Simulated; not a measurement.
# Er4B7, PBE: a self-consistent calculation at fixed positions

Program: an electronic-structure code (development build), plane waves with its own PAW datasets. The cell is a crystal's, with a point defect. It was generated, and needn't be a real material.

## Input

Lengths are in Å, energies in eV and positions fractional. Keys for the starting density, mixing and convergence are left out.

```yaml
crystal:
  lattice:
    - [3.310162, -0.018027, -3.92191]
    - [-3.397183, 5.630072, -0.048289]
    - [1.648593, 2.753955, 3.929806]
  atoms:
    - { symbol: Er, position: [0.012935, 0.004597, 0.01388] }
    - { symbol: Er, position: [0.984532, 0.504298, 0.964161] }
    - { symbol: Er, position: [0.517, 0.74786, 0.516565] }
    - { symbol: Er, position: [0.484874, 0.260408, 0.52157] }
    - { symbol: B, position: [0.405984, 0.871213, 0.905901] }
    - { symbol: B, position: [0.902379, 0.128437, 0.391609] }
    - { symbol: B, position: [0.911335, 0.610408, 0.414129] }
    - { symbol: B, position: [0.054815, 0.384438, 0.566415] }
    - { symbol: B, position: [0.099594, 0.887897, 0.600295] }
    - { symbol: B, position: [0.592288, 0.623493, 0.086991] }
    - { symbol: B, position: [0.588714, 0.113902, 0.119441] }
kpoints:
  mp_grid: { grid: [4, 3, 4], shift: [0.5, 0.0, 0.0] }
magnetization:
  spin_polarized: false
scf:
  occupations: { method: fermi_dirac, width: 0.0515 }
  lower_state_search: "off"
hamiltonian:
  pseudopotentials: { kind: paw }
  xc: pbe
basis:
  ecutwfc: 420
```

## Result

- Free energy: -49436.8995 eV per cell, -4494.2636 eV per atom (its zero depends on the PAW datasets)
- Energy extrapolated to zero smearing: -49436.5373 eV per cell
- Valence electrons: 109
- k-points at the start of the run: 24
- Spin: not polarised

Electrons near each atom are the smooth valence density's integral over a sphere (radii in Å: Er 1.40, B 1.15). The spheres may overlap, only waves up to 11 Å⁻¹ are summed, and the values aren't ionic charges.

| Atom | Electrons |
|---|---|
| Er 1 | 20.17 |
| Er 2 | 20.21 |
| Er 3 | 20.19 |
| Er 4 | 20.18 |
| B 5 | 2.93 |
| B 6 | 3.02 |
| B 7 | 3.00 |
| B 8 | 2.86 |
| B 9 | 2.92 |
| B 10 | 2.70 |
| B 11 | 2.87 |

Long-wave Fourier components of the smooth valence density, as its integral over the cell times exp(-iG·r), in electrons:

| h k l | d, Å | Re | Im |
|---|---|---|---|
| 0 1 0 | 6.095 | 0.15 | 1.70 |
| 0 0 1 | 4.601 | -2.34 | 5.01 |
| 1 0 0 | 4.591 | 2.04 | 2.04 |
| 1 -1 0 | 4.201 | 2.06 | -2.57 |
| 1 -1 -1 | 4.073 | -6.23 | 2.81 |
| 0 1 1 | 4.058 | 2.04 | -3.32 |
| 1 0 -1 | 3.938 | 53.3 | 1.38 |
| 0 1 -1 | 3.379 | 3.62 | 5.70 |
| 1 1 0 | 3.296 | -2.30 | -4.88 |
| 0 2 0 | 3.047 | 0.90 | -1.57 |
| 1 -2 -1 | 3.017 | 0.11 | -6.32 |
| 1 -2 0 | 2.890 | 51.6 | 1.87 |
| 1 1 -1 | 2.857 | 1.36 | 1.23 |
| 1 0 1 | 2.830 | 51.1 | -0.44 |

This state isn't known to be the ground state.
